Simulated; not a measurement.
# Sn4O6, r2SCAN: a self-consistent calculation at fixed positions

Program: an electronic-structure code (development build), plane waves with its own PAW datasets. The cell is a known structure type with other elements put in, at an estimated volume. It was generated, and needn't be a real material.

## Input

Lengths are in Å, energies in eV and positions fractional. Keys for the starting density, mixing and convergence are left out.

```yaml
crystal:
  lattice:
    - [5.715831, 0.0, 0.0]
    - [-2.857916, 4.950062, 0.0]
    - [-2.857916, 1.650021, 5.221364]
  atoms:
    - { symbol: Sn, position: [0.3475, 0.6525, 0.0425] }
    - { symbol: Sn, position: [0.1525, 0.8475, 0.4575] }
    - { symbol: Sn, position: [0.6525, 0.3475, 0.9575] }
    - { symbol: Sn, position: [0.8475, 0.1525, 0.5425] }
    - { symbol: O, position: [0.5559, 0.75, 0.75] }
    - { symbol: O, position: [0.25, 0.0559, 0.75] }
    - { symbol: O, position: [0.9441, 0.4441, 0.75] }
    - { symbol: O, position: [0.4441, 0.25, 0.25] }
    - { symbol: O, position: [0.75, 0.9441, 0.25] }
    - { symbol: O, position: [0.0559, 0.5559, 0.25] }
kpoints:
  mp_grid: { grid: [4, 4, 4], shift: [0.0, 0.0, 0.5] }
magnetization:
  spin_polarized: false
scf:
  occupations: { method: fermi_dirac }
  lower_state_search: "off"
hamiltonian:
  pseudopotentials: { kind: paw }
  xc: r2scan
basis:
  ecutwfc: 500
```

## Result

- Free energy: -27562.0035 eV per cell, -2756.2004 eV per atom (its zero depends on the PAW datasets)
- Energy extrapolated to zero smearing: -27561.9456 eV per cell
- Valence electrons: 92
- k-points at the start of the run: 10
- Spin: not polarised

Electrons near each atom are the smooth valence density's integral over a sphere (radii in Å: Sn 1.40, O 0.95). The spheres may overlap, only waves up to 11 Å⁻¹ are summed, and the values aren't ionic charges.

| Atom | Electrons |
|---|---|
| Sn 1 | 12.13 |
| Sn 2 | 12.13 |
| Sn 3 | 12.13 |
| Sn 4 | 12.13 |
| O 5 | 5.63 |
| O 6 | 5.63 |
| O 7 | 5.63 |
| O 8 | 5.63 |
| O 9 | 5.63 |
| O 10 | 5.63 |

Long-wave Fourier components of the smooth valence density, as the integral over the cell of the density times exp(-iG·r), in electrons:

| h k l | d, Å | Re | Im |
|---|---|---|---|
| 0 1 1 | 4.184 | -16.9 | 0.00 |
| 1 0 -1 | 4.184 | -16.9 | 0.00 |
| 1 -1 0 | 4.184 | -16.9 | 0.00 |
| 1 -1 -2 | 3.071 | -22.4 | 0.00 |
| 0 1 -1 | 3.071 | -22.4 | 0.00 |
| 1 0 1 | 3.071 | -22.4 | 0.00 |
| 1 -2 -1 | 2.858 | 18.4 | 0.00 |
| 1 1 0 | 2.858 | 18.4 | 0.00 |
| 2 -1 -1 | 2.858 | 18.4 | 0.00 |
| 0 0 2 | 2.611 | 0.41 | 0.00 |
| 1 -2 0 | 2.507 | 19.8 | 0.00 |
| 1 -2 -2 | 2.507 | -19.8 | 0.00 |
| 2 -1 -2 | 2.507 | 19.8 | 0.00 |
| 1 1 1 | 2.507 | 19.8 | 0.00 |

This state isn't known to be the ground state.
